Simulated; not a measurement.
# Ge2La2, a composed functional: a self-consistent calculation at fixed positions

Program: an electronic-structure code (development build), plane waves with its own PAW datasets. The cell is a known structure type with other elements put in, at an estimated volume, with no exact symmetry. It was generated, and needn't be a real material.

## Input

Lengths are in Å, energies in eV and positions fractional. Keys for the starting density, mixing and convergence are left out.

```yaml
crystal:
  lattice:
    - [-4.19290403, -0.01368488, 0.00851247]
    - [-0.01606395, -4.83311965, 0.00233625]
    - [-0.00371947, 2.4138123, 5.72031135]
  atoms:
    - { symbol: Ge, position: [0.739558, 0.068322, 0.195045] }
    - { symbol: Ge, position: [0.230723, 0.921573, 0.886657] }
    - { symbol: La, position: [0.785599, 0.365636, 0.716353] }
    - { symbol: La, position: [0.240216, 0.655872, 0.32109] }
kpoints:
  mp_grid: { grid: [4, 4, 3], shift: [0.5, 0.5, 0.5] }
magnetization:
  spin_polarized: false
scf:
  occupations: { method: fermi_dirac }
  lower_state_search: "off"
hamiltonian:
  pseudopotentials: { kind: paw }
  xc: { exchange: r2scan, correlation: pbesol }
basis:
  ecutwfc: 500
```

## Result

- Free energy: -21169.5656 eV per cell, -5292.3914 eV per atom (its zero depends on the PAW datasets)
- Energy extrapolated to zero smearing: -21169.5083 eV per cell
- Valence electrons: 50
- k-points at the start of the run: 24
- Spin: not polarised

Electrons near each atom are the smooth valence density's integral over a sphere (radii in Å: Ge 1.40, La 1.40). The spheres may overlap, only waves up to 11 Å⁻¹ are summed, and the values aren't ionic charges.

| Atom | Electrons |
|---|---|
| Ge 1 | 12.93 |
| Ge 2 | 12.90 |
| La 3 | 8.18 |
| La 4 | 8.16 |

Long-wave Fourier components of the smooth valence density, as its integral over the cell times exp(-iG·r), in electrons:

| h k l | d, Å | Re | Im |
|---|---|---|---|
| 0 0 1 | 5.721 | 8.50 | -2.99 |
| 0 1 0 | 4.454 | 12.8 | 1.21 |
| 0 1 -1 | 4.451 | 12.3 | 5.44 |
| 1 0 0 | 4.193 | 2.40 | -0.09 |
| 1 0 1 | 3.389 | 8.15 | -1.02 |
| 1 0 -1 | 3.375 | -7.42 | -5.53 |
| 1 1 0 | 3.065 | 14.8 | 0.36 |
| 1 1 -1 | 3.059 | -15.8 | -3.17 |
| 1 -1 1 | 3.045 | 15.8 | -2.74 |
| 1 -1 0 | 3.041 | -15.2 | -0.41 |
| 0 1 1 | 2.995 | 9.83 | -1.94 |
| 0 1 -2 | 2.993 | 8.93 | 2.15 |
| 0 0 2 | 2.861 | -11.7 | 4.79 |
| 1 1 1 | 2.446 | 18.9 | -2.84 |

This state isn't known to be the ground state.
